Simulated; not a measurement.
# Ba2S4Se, PBE: a self-consistent calculation at fixed positions

Program: an electronic-structure code (development build), plane waves with its own PAW datasets. The cell is a crystal's, with a point defect. It was generated, and needn't be a real material.

## Input

Lengths are in Å, energies in eV and positions fractional. Keys for the starting density, mixing and convergence are left out.

```yaml
crystal:
  lattice:
    - [0.033602, 5.268837, 0.062731]
    - [5.026341, -2.60143, 0.080198]
    - [-0.581281, 2.526936, -7.976769]
  atoms:
    - { symbol: Ba, position: [0.153274, 0.77338, 0.75485] }
    - { symbol: Ba, position: [0.8424, 0.226901, 0.233962] }
    - { symbol: S, position: [0.566212, 0.334248, 0.984837] }
    - { symbol: S, position: [0.202432, 0.198774, 0.526985] }
    - { symbol: S, position: [0.49033, 0.704276, 0.027534] }
    - { symbol: S, position: [0.786796, 0.791241, 0.489275] }
    - { symbol: Se, position: [0.467017, 0.364852, 0.79603] }
kpoints:
  mp_grid: { grid: [4, 4, 3], shift: [0.5, 0.5, 0.5] }
magnetization:
  spin_polarized: false
scf:
  occupations: { method: cold, width: 0.0109 }
hamiltonian:
  pseudopotentials: { kind: paw }
  xc: pbe
total_charge: 2
basis:
  ecutwfc: 420
```

## Result

- Free energy: -20992.1205 eV per cell, -2998.8744 eV per atom (its zero depends on the PAW datasets)
- Energy extrapolated to zero smearing: -20992.1204 eV per cell
- Valence electrons: 58
- k-points at the start of the run: 24
- Spin: not polarised

Electrons near each atom are the smooth valence density's integral over a sphere (radii in Å: Ba 1.40, S 1.32, Se 1.40). The spheres may overlap, only waves up to 11 Å⁻¹ are summed, and the values aren't ionic charges.

| Atom | Electrons |
|---|---|
| Ba 1 | 7.29 |
| Ba 2 | 7.23 |
| S 3 | 5.80 |
| S 4 | 5.01 |
| S 5 | 5.16 |
| S 6 | 4.98 |
| Se 7 | 15.49 |

Long-wave Fourier components of the smooth valence density, as its integral over the cell times exp(-iG·r), in electrons:

| h k l | d, Å | Re | Im |
|---|---|---|---|
| 0 0 1 | 7.991 | 5.11 | 14.5 |
| 0 1 0 | 5.021 | -8.05 | -9.58 |
| 1 0 0 | 4.579 | -11.9 | -1.12 |
| 1 -1 1 | 4.487 | 12.0 | 8.41 |
| 0 1 -1 | 4.449 | -7.98 | 5.14 |
| 1 -1 0 | 4.433 | 11.6 | -8.01 |
| 1 0 1 | 4.417 | -0.28 | -10.7 |
| 0 1 1 | 4.078 | -6.94 | -10.7 |
| 0 0 2 | 3.996 | -6.40 | 4.87 |
| 1 0 -1 | 3.641 | -21.6 | 11.3 |
| 1 -1 2 | 3.541 | 12.1 | 10.9 |
| 1 -1 -1 | 3.462 | -16.2 | -11.2 |
| 1 0 2 | 3.407 | 1.27 | -2.93 |
| 0 1 -2 | 3.284 | 0.80 | 11.8 |

This state isn't known to be the ground state.
